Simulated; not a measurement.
# Rh3Ta, PBE: a self-consistent calculation at fixed positions

Program: an electronic-structure code (development build), plane waves with its own PAW datasets. The cell is a slab in vacuum. It was generated, and needn't be a real material.

## Input

Lengths are in Å, energies in eV and positions fractional. Keys for the starting density, mixing and convergence are left out.

```yaml
crystal:
  lattice:
    - [5.538511, 0.0, 0.0]
    - [-0.042992, 3.978808, 0.0]
    - [0.0, 0.0, 12.294609]
  atoms:
    - { symbol: Rh, position: [0.833445, 0.462796, 0.063229] }
    - { symbol: Rh, position: [0.073823, 0.063548, 0.175027] }
    - { symbol: Rh, position: [0.404046, 0.489587, 0.050623] }
    - { symbol: Ta, position: [0.604877, 0.032147, 0.1775] }
kpoints:
  mp_grid: { grid: [3, 5, 1], shift: [0.0, 0.0, 0.0] }
magnetization:
  spin_polarized: false
scf:
  occupations: { method: fermi_dirac }
  lower_state_search: "off"
hamiltonian:
  pseudopotentials: { kind: paw }
  xc: pbe
basis:
  ecutwfc: 420
```

## Result

- Free energy: -29134.6391 eV per cell, -7283.6598 eV per atom (its zero depends on the PAW datasets)
- Energy extrapolated to zero smearing: -29134.5286 eV per cell
- Valence electrons: 64
- k-points at the start of the run: 8
- Spin: not polarised

Electrons near each atom are the smooth valence density's integral over a sphere (radii in Å: Rh 1.40, Ta 1.40). The spheres may overlap, only waves up to 11 Å⁻¹ are summed, and the values aren't ionic charges.

| Atom | Electrons |
|---|---|
| Rh 1 | 16.21 |
| Rh 2 | 16.04 |
| Rh 3 | 16.08 |
| Ta 4 | 10.95 |

Long-wave Fourier components of the smooth valence density, as its integral over the cell times exp(-iG·r), in electrons:

| h k l | d, Å | Re | Im |
|---|---|---|---|
| 0 0 1 | 12.295 | 43.8 | -37.3 |
| 0 0 2 | 6.147 | 7.28 | -40.6 |
| 1 0 0 | 5.538 | 0.39 | 4.09 |
| 1 0 1 | 5.050 | -0.36 | -0.08 |
| 1 0 -1 | 5.050 | -4.20 | 7.12 |
| 1 0 2 | 4.115 | -3.75 | 0.04 |
| 1 0 -2 | 4.115 | -10.2 | 4.43 |
| 0 0 3 | 4.098 | -9.31 | -19.4 |
| 0 1 0 | 3.979 | -5.23 | -10.6 |
| 0 1 1 | 3.785 | -21.5 | -15.1 |
| 0 1 -1 | 3.785 | -6.99 | 2.21 |
| 0 1 2 | 3.340 | -34.8 | 1.74 |
| 0 1 -2 | 3.340 | -20.4 | 0.34 |
| 1 0 3 | 3.294 | -3.98 | 3.68 |

This state isn't known to be the ground state.
